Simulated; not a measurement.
# F10K4Sb2, a composed functional: a self-consistent calculation at fixed positions

Program: an electronic-structure code (development build), plane waves with its own PAW datasets. The cell matches entry 1534341 of the Crystallography Open Database, at 1.009 times its volume per atom.

## Input

Lengths are in Å, energies in eV and positions fractional. Keys for the starting density, mixing and convergence are left out.

```yaml
crystal:
  lattice:
    - [6.261984, 0.0, 0.0]
    - [3.130992, -6.854686, 0.0]
    - [0.0, 0.0, -6.509695]
  atoms:
    - { symbol: F, position: [0.333, 0.778, 0.028] }
    - { symbol: F, position: [0.667, 0.222, 0.528] }
    - { symbol: F, position: [0.111, 0.222, 0.972] }
    - { symbol: F, position: [0.889, 0.778, 0.472] }
    - { symbol: F, position: [0.667, 0.222, 0.972] }
    - { symbol: F, position: [0.333, 0.778, 0.472] }
    - { symbol: F, position: [0.889, 0.778, 0.028] }
    - { symbol: F, position: [0.111, 0.222, 0.528] }
    - { symbol: K, position: [0.578, 0.844, 0.75] }
    - { symbol: K, position: [0.422, 0.156, 0.25] }
    - { symbol: K, position: [0.25, 0.5, 0.75] }
    - { symbol: K, position: [0.75, 0.5, 0.25] }
    - { symbol: Sb, position: [0.911, 0.178, 0.75] }
    - { symbol: Sb, position: [0.089, 0.822, 0.25] }
    - { symbol: F, position: [0.759, 0.482, 0.75] }
    - { symbol: F, position: [0.241, 0.518, 0.25] }
kpoints:
  mp_grid: { grid: [3, 3, 3], shift: [0.0, 0.0, 0.0] }
magnetization:
  spin_polarized: false
scf:
  occupations: { method: tetrahedron }
  lower_state_search: "off"
hamiltonian:
  pseudopotentials: { kind: paw }
  xc: { exchange: { slater: 0.8, b88: 0.2 }, correlation: pbesol }
basis:
  ecutwfc: 420
```

## Result

- Free energy: -26558.5284 eV per cell, -1659.9080 eV per atom (its zero depends on the PAW datasets)
- Valence electrons: 136
- k-points at the start of the run: 8
- Spin: not polarised

Electrons near each atom are the smooth valence density's integral over a sphere (radii in Å: F 0.96, K 1.40, Sb 1.40). The spheres may overlap, only waves up to 11 Å⁻¹ are summed, and the values aren't ionic charges.

| Atom | Electrons |
|---|---|
| F 1 | 6.69 |
| F 2 | 6.69 |
| F 3 | 6.69 |
| F 4 | 6.69 |
| F 5 | 6.69 |
| F 6 | 6.69 |
| F 7 | 6.69 |
| F 8 | 6.69 |
| K 9 | 7.87 |
| K 10 | 7.87 |
| K 11 | 7.78 |
| K 12 | 7.78 |
| Sb 13 | 13.40 |
| Sb 14 | 13.40 |
| F 15 | 6.66 |
| F 16 | 6.66 |

Long-wave Fourier components of the smooth valence density, as its integral over the cell times exp(-iG·r), in electrons:

| h k l | d, Å | Re | Im |
|---|---|---|---|
| 0 1 0 | 6.855 | 0.68 | 0.00 |
| 1 0 0 | 5.696 | 16.0 | 0.00 |
| 1 1 0 | 5.696 | 16.0 | 0.00 |
| 0 1 1 | 4.720 | 19.5 | 0.00 |
| 0 1 -1 | 4.720 | -19.5 | 0.00 |
| 1 0 1 | 4.287 | -18.3 | 0.00 |
| 1 0 -1 | 4.287 | 18.3 | 0.00 |
| 1 1 1 | 4.287 | 18.3 | 0.00 |
| 1 1 -1 | 4.287 | -18.3 | 0.00 |
| 1 2 0 | 3.691 | -9.17 | 0.00 |
| 1 -1 0 | 3.691 | -9.17 | 0.00 |
| 0 2 0 | 3.427 | -37.0 | 0.00 |
| 0 0 2 | 3.255 | -8.70 | 0.00 |
| 1 2 1 | 3.211 | 29.6 | 0.00 |

This state isn't known to be the ground state.
